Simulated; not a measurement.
# N2As2Tm6, PBE: a self-consistent calculation at fixed positions

Program: an electronic-structure code (development build), plane waves with its own PAW datasets. The cell is a known structure type with other elements put in, at an estimated volume. It was generated, and needn't be a real material.

## Input

Lengths are in Å, energies in eV and positions fractional. Keys for the starting density, mixing and convergence are left out.

```yaml
crystal:
  lattice:
    - [0.0, 6.214451, 0.0]
    - [6.214451, 0.0, 0.0]
    - [3.107226, 3.107226, -4.675911]
  atoms:
    - { symbol: "N", position: [0.0, 0.0, 0.0] }
    - { symbol: "N", position: [0.5, 0.5, 0.0] }
    - { symbol: As, position: [0.75, 0.25, 0.5] }
    - { symbol: As, position: [0.25, 0.75, 0.5] }
    - { symbol: Tm, position: [0.685, 0.185, 0.0] }
    - { symbol: Tm, position: [0.185, 0.315, 0.0] }
    - { symbol: Tm, position: [0.315, 0.815, 0.0] }
    - { symbol: Tm, position: [0.815, 0.685, 0.0] }
    - { symbol: Tm, position: [0.25, 0.25, 0.5] }
    - { symbol: Tm, position: [0.75, 0.75, 0.5] }
kpoints:
  mp_grid: { grid: [4, 4, 4], shift: [0.0, 0.0, 0.0] }
magnetization:
  spin_polarized: false
scf:
  occupations: { method: gaussian, width: 0.0307 }
  lower_state_search: "off"
hamiltonian:
  pseudopotentials: { kind: paw }
  xc: pbe
basis:
  ecutwfc: 420
```

## Result

- Free energy: -87957.3927 eV per cell, -8795.7393 eV per atom (its zero depends on the PAW datasets)
- Energy extrapolated to zero smearing: -87957.3663 eV per cell
- Valence electrons: 178
- k-points at the start of the run: 13
- Spin: not polarised

Electrons near each atom are the smooth valence density's integral over a sphere (radii in Å: N 1.02, As 1.40, Tm 1.40). The spheres may overlap, only waves up to 11 Å⁻¹ are summed, and the values aren't ionic charges.

| Atom | Electrons |
|---|---|
| N 1 | 5.01 |
| N 2 | 5.01 |
| As 3 | 14.24 |
| As 4 | 14.24 |
| Tm 5 | 21.24 |
| Tm 6 | 21.24 |
| Tm 7 | 21.24 |
| Tm 8 | 21.24 |
| Tm 9 | 21.13 |
| Tm 10 | 21.13 |

Long-wave Fourier components of the smooth valence density, as its integral over the cell times exp(-iG·r), in electrons:

| h k l | d, Å | Re | Im |
|---|---|---|---|
| 0 0 1 | 4.676 | 22.2 | 0.00 |
| 1 -1 0 | 4.394 | 9.78 | 0.00 |
| 1 1 1 | 4.394 | 9.78 | 0.00 |
| 1 1 2 | 3.202 | -14.6 | 0.00 |
| 1 -1 1 | 3.202 | -14.6 | 0.00 |
| 1 -1 -1 | 3.202 | -14.6 | 0.00 |
| 1 1 0 | 3.202 | -14.6 | 0.00 |
| 0 2 1 | 3.107 | 16.2 | 0.00 |
| 2 0 1 | 3.107 | 16.2 | 0.00 |
| 1 2 1 | 2.664 | 39.4 | 0.00 |
| 1 2 2 | 2.664 | 39.4 | 0.00 |
| 1 -2 -1 | 2.664 | -39.4 | 0.00 |
| 2 1 1 | 2.664 | -39.4 | 0.00 |
| 2 1 2 | 2.664 | -39.4 | 0.00 |

This state isn't known to be the ground state.
